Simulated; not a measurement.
# Sr2In4As4, a composed functional: a self-consistent calculation at fixed positions

Program: an electronic-structure code (development build), plane waves with its own PAW datasets. The cell is a known structure type with other elements put in, at an estimated volume. It was generated, and needn't be a real material.

## Input

Lengths are in Å, energies in eV and positions fractional. Keys for the starting density, mixing and convergence are left out.

```yaml
crystal:
  lattice:
    - [2.110482, 3.655461, 0.0]
    - [-2.110482, 3.655461, 0.0]
    - [0.0, 0.0, 18.362149]
  atoms:
    - { symbol: Sr, position: [0.0, 0.0, 0.5] }
    - { symbol: Sr, position: [0.0, 0.0, 0.0] }
    - { symbol: In, position: [0.6667, 0.6666, 0.32753] }
    - { symbol: In, position: [0.3334, 0.3333, 0.82753] }
    - { symbol: In, position: [0.6667, 0.6666, 0.17247] }
    - { symbol: In, position: [0.3333, 0.3333, 0.67247] }
    - { symbol: As, position: [0.3333, 0.3334, 0.39116] }
    - { symbol: As, position: [0.6666, 0.6667, 0.89116] }
    - { symbol: As, position: [0.3333, 0.3334, 0.10884] }
    - { symbol: As, position: [0.6667, 0.6667, 0.60884] }
kpoints:
  mp_grid: { grid: [5, 5, 1], shift: [0.0, 0.0, 0.0] }
magnetization:
  spin_polarized: false
scf:
  occupations: { method: fermi_dirac }
  lower_state_search: "off"
hamiltonian:
  pseudopotentials: { kind: paw }
  xc: { exchange: r2scan, correlation: pbe }
basis:
  ecutwfc: 500
```

## Result

- Free energy: -49019.9277 eV per cell, -4901.9928 eV per atom (its zero depends on the PAW datasets)
- Energy extrapolated to zero smearing: -49019.9262 eV per cell
- Valence electrons: 132
- k-points at the start of the run: 9
- Spin: not polarised

Electrons near each atom are the smooth valence density's integral over a sphere (radii in Å: Sr 1.40, In 1.40, As 1.40). The spheres may overlap, only waves up to 11 Å⁻¹ are summed, and the values aren't ionic charges.

| Atom | Electrons |
|---|---|
| Sr 1 | 8.03 |
| Sr 2 | 8.03 |
| In 3 | 11.42 |
| In 4 | 11.42 |
| In 5 | 11.42 |
| In 6 | 11.42 |
| As 7 | 14.22 |
| As 8 | 14.22 |
| As 9 | 14.22 |
| As 10 | 14.22 |

Long-wave Fourier components of the smooth valence density, as its integral over the cell times exp(-iG·r), in electrons:

| h k l | d, Å | Re | Im |
|---|---|---|---|
| 0 0 2 | 9.181 | 2.21 | 0.00 |
| 0 0 4 | 4.590 | -47.0 | 0.00 |
| 0 1 0 | 3.655 | -29.2 | 0.00 |
| 1 0 0 | 3.655 | -29.2 | 0.00 |
| 1 1 0 | 3.655 | -29.2 | 0.00 |
| 0 1 1 | 3.585 | 1.83 | 0.02 |
| 0 1 -1 | 3.585 | -1.83 | -0.02 |
| 1 0 1 | 3.585 | 1.83 | -0.01 |
| 1 0 -1 | 3.585 | -1.84 | 0.01 |
| 1 1 1 | 3.585 | -1.83 | -0.01 |
| 1 1 -1 | 3.585 | 1.84 | 0.01 |
| 0 1 2 | 3.396 | 15.5 | 0.00 |
| 0 1 -2 | 3.396 | 15.5 | 0.00 |
| 1 0 2 | 3.396 | 15.5 | -0.01 |

This state isn't known to be the ground state.
